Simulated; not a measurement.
# Li2Br3Rb2, r2SCAN: a self-consistent calculation at fixed positions

Program: an electronic-structure code (development build), plane waves with its own PAW datasets. The cell is a crystal's, with a point defect. It was generated, and needn't be a real material.

## Input

Lengths are in Å, energies in eV and positions fractional. Keys for the starting density, mixing and convergence are left out.

```yaml
crystal:
  lattice:
    - [-0.051098, 4.459458, -0.162347]
    - [7.399339, -2.31825, -0.091407]
    - [0.174726, 0.28474, -7.804927]
  atoms:
    - { symbol: Li, position: [0.155062, 0.216755, 0.249952] }
    - { symbol: Li, position: [0.860598, 0.757737, 0.727415] }
    - { symbol: Br, position: [0.118527, 0.024342, 0.05218] }
    - { symbol: Br, position: [0.039098, 0.965827, 0.49968] }
    - { symbol: Br, position: [0.653235, 0.335625, 0.255537] }
    - { symbol: Rb, position: [0.621442, 0.273411, 0.76444] }
    - { symbol: Rb, position: [0.34914, 0.753819, 0.255364] }
kpoints:
  mp_grid: { grid: [4, 3, 3], shift: [0.0, 0.5, 0.5] }
magnetization:
  spin_polarized: false
scf:
  occupations: { method: gaussian, width: 0.0274 }
  lower_state_search: "off"
hamiltonian:
  pseudopotentials: { kind: paw }
  xc: r2scan
basis:
  ecutwfc: 500
```

## Result

- Free energy: -15353.9948 eV per cell, -2193.4278 eV per atom (its zero depends on the PAW datasets)
- Energy extrapolated to zero smearing: -15353.9936 eV per cell
- Valence electrons: 45
- k-points at the start of the run: 19
- Spin: not polarised

Electrons near each atom are the smooth valence density's integral over a sphere (radii in Å: Li 1.40, Br 1.40, Rb 1.40). The spheres may overlap, only waves up to 11 Å⁻¹ are summed, and the values aren't ionic charges.

| Atom | Electrons |
|---|---|
| Li 1 | 3.35 |
| Li 2 | 2.53 |
| Br 3 | 6.21 |
| Br 4 | 6.17 |
| Br 5 | 6.17 |
| Rb 6 | 7.45 |
| Rb 7 | 7.47 |

Long-wave Fourier components of the smooth valence density, as its integral over the cell times exp(-iG·r), in electrons:

| h k l | d, Å | Re | Im |
|---|---|---|---|
| 0 0 1 | 7.783 | -0.45 | -8.36 |
| 0 1 0 | 7.366 | 8.69 | -4.78 |
| 0 1 1 | 5.480 | 3.49 | -3.54 |
| 0 1 -1 | 5.229 | -3.84 | -2.40 |
| 1 -1 0 | 4.290 | 1.58 | -10.9 |
| 1 0 0 | 4.229 | 0.14 | -1.36 |
| 0 0 2 | 3.891 | -11.4 | -1.57 |
| 1 0 1 | 3.853 | -10.2 | -0.76 |
| 1 -1 1 | 3.852 | 4.02 | 1.08 |
| 0 2 0 | 3.683 | -8.31 | 5.01 |
| 1 -1 -1 | 3.670 | -5.40 | -2.04 |
| 1 0 -1 | 3.592 | 7.02 | -2.19 |
| 0 1 2 | 3.510 | 9.67 | 0.88 |
| 0 2 1 | 3.392 | 0.81 | -1.82 |

This state isn't known to be the ground state.
